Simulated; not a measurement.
# Ba2Mg4, a composed functional: a self-consistent calculation at fixed positions

Program: an electronic-structure code (development build), plane waves with its own PAW datasets. The cell is a known structure type with other elements put in, at an estimated volume. It was generated, and needn't be a real material.

## Input

Lengths are in Å, energies in eV and positions fractional. Keys for the starting density, mixing and convergence are left out.

```yaml
crystal:
  lattice:
    - [0.0, 4.522994, 4.522994]
    - [4.522994, 0.0, 4.522994]
    - [4.522994, 4.522994, 0.0]
  atoms:
    - { symbol: Ba, position: [0.0, 0.0, 0.0] }
    - { symbol: Ba, position: [0.25, 0.25, 0.25] }
    - { symbol: Mg, position: [0.625, 0.625, 0.625] }
    - { symbol: Mg, position: [0.125, 0.625, 0.625] }
    - { symbol: Mg, position: [0.625, 0.625, 0.125] }
    - { symbol: Mg, position: [0.625, 0.125, 0.625] }
kpoints:
  mp_grid: { grid: [2, 2, 2], shift: [0, 0, 0] }
magnetization:
  spin_polarized: false
scf:
  occupations: { method: cold, width: 0.0411 }
hamiltonian:
  pseudopotentials: { kind: paw }
  xc: { exchange: pbesol, correlation: pbesol, exx: { coeff: 0.175 } }
basis:
  ecutwfc: 420
```

## Result

The hybrid ran on the mesh above. Its free energy and density were then corrected to a 4×4×4 mesh, by adding the change that a PBEsol run showed between the two meshes.

- Free energy: -19424.0547 eV per cell, -3237.3425 eV per atom (its zero depends on the PAW datasets)
- Valence electrons: 60
- k-points at the start of the run: 3
- Spin: not polarised

Electrons near each atom are the smooth valence density's integral over a sphere (radii in Å: Ba 1.40, Mg 1.40). The spheres may overlap, only waves up to 11 Å⁻¹ are summed, and the values aren't ionic charges.

| Atom | Electrons |
|---|---|
| Ba 1 | 7.38 |
| Ba 2 | 7.38 |
| Mg 3 | 8.87 |
| Mg 4 | 8.87 |
| Mg 5 | 8.87 |
| Mg 6 | 8.87 |

Long-wave Fourier components of the smooth valence density, as the integral over the cell of the density times exp(-iG·r), in electrons:

| h k l | d, Å | Re | Im |
|---|---|---|---|
| 1 1 1 | 5.223 | -5.59 | -5.59 |
| 0 0 1 | 5.223 | -5.59 | 5.59 |
| 0 1 0 | 5.223 | -5.59 | 5.59 |
| 1 0 0 | 5.223 | -5.59 | 5.59 |
| 1 2 1 | 3.198 | 7.50 | 0.00 |
| 2 1 1 | 3.198 | 7.50 | 0.00 |
| 0 1 -1 | 3.198 | 7.50 | 0.00 |
| 1 0 -1 | 3.198 | 7.50 | 0.00 |
| 1 1 2 | 3.198 | 7.50 | 0.00 |
| 1 -1 0 | 3.198 | 7.50 | 0.00 |
| 0 2 1 | 2.728 | 12.4 | 12.4 |
| 1 2 2 | 2.728 | 12.4 | -12.4 |
| 2 0 1 | 2.728 | 12.4 | 12.4 |
| 2 1 2 | 2.728 | 12.4 | -12.4 |

This state isn't known to be the ground state.
